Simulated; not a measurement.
# Cu2Si2Gd, PBE +U: a self-consistent calculation at fixed positions

Program: an electronic-structure code (development build), plane waves with its own PAW datasets. The cell is strained, with displaced atoms. It was generated, and needn't be a real material.

## Input

Lengths are in Å, energies in eV and positions fractional. Keys for the starting density, mixing and convergence are left out.

```yaml
crystal:
  lattice:
    - [-0.003489, 3.799865, -0.019478]
    - [3.738969, -0.003489, -0.03544]
    - [1.91289, 1.923003, -4.928379]
  atoms:
    - { symbol: Cu, position: [0.755116, 0.283309, 0.521293] }
    - { symbol: Cu, position: [0.210799, 0.760305, 0.476094] }
    - { symbol: Si, position: [0.344397, 0.344731, 0.228632] }
    - { symbol: Si, position: [0.629048, 0.635704, 0.721728] }
    - { symbol: Gd, position: [0.025522, 0.024664, 0.98883] }
kpoints:
  mp_grid: { grid: [5, 5, 4], shift: [0.5, 0.0, 0.5] }
magnetization:
  spin_polarized: true
scf:
  occupations: { method: fermi_dirac, width: 0.0247 }
hamiltonian:
  pseudopotentials: { kind: paw }
  xc: pbe
  hubbard:
    projectors: all-electron-ortho-atomic
    sites:
      - { species: Cu, l: d, u_eff: 1.77 }
      - { species: Gd, l: f, u_eff: 3.99 }
basis:
  ecutwfc: 420
```

## Result

- Free energy: -23854.2146 eV per cell, -4770.8429 eV per atom (its zero depends on the PAW datasets)
- Energy extrapolated to zero smearing: -23854.2137 eV per cell
- Valence electrons: 64
- k-points at the start of the run: 50
- Spin: collinear
- Total spin moment of the cell: about 7.1 μB

Electrons near each atom are the smooth valence density's integral over a sphere (radii in Å: Cu 1.40, Si 1.40, Gd 1.40). The spheres may overlap, only waves up to 11 Å⁻¹ are summed, and the values aren't ionic charges. The spin moments are the program's own, from other spheres that don't overlap.

| Atom | Electrons | Spin moment, μB |
|---|---|---|
| Cu 1 | 19.50 | 0.00 |
| Cu 2 | 19.48 | -0.01 |
| Si 3 | 4.02 | -0.01 |
| Si 4 | 4.43 | -0.01 |
| Gd 5 | 15.97 | 6.97 |

Long-wave Fourier components of the smooth valence density, as its integral over the cell times exp(-iG·r), in electrons:

| h k l | d, Å | Re | Im |
|---|---|---|---|
| 0 0 1 | 4.900 | -19.6 | 0.72 |
| 1 0 1 | 3.555 | 0.76 | -2.71 |
| 1 0 0 | 3.531 | 14.0 | -1.62 |
| 0 1 1 | 3.515 | 15.9 | -2.43 |
| 0 1 0 | 3.471 | 7.42 | -1.64 |
| 1 -1 0 | 2.667 | -15.9 | -6.70 |
| 1 1 1 | 2.662 | -15.5 | -1.19 |
| 1 0 2 | 2.490 | 20.1 | 1.44 |
| 0 1 2 | 2.483 | 0.08 | 1.28 |
| 1 0 -1 | 2.465 | 9.23 | -2.01 |
| 0 0 2 | 2.450 | 32.5 | 1.23 |
| 0 1 -1 | 2.437 | 7.18 | -1.66 |
| 1 1 2 | 2.360 | 30.5 | -1.62 |
| 1 -1 -1 | 2.349 | 32.7 | 5.38 |

This state isn't known to be the ground state.
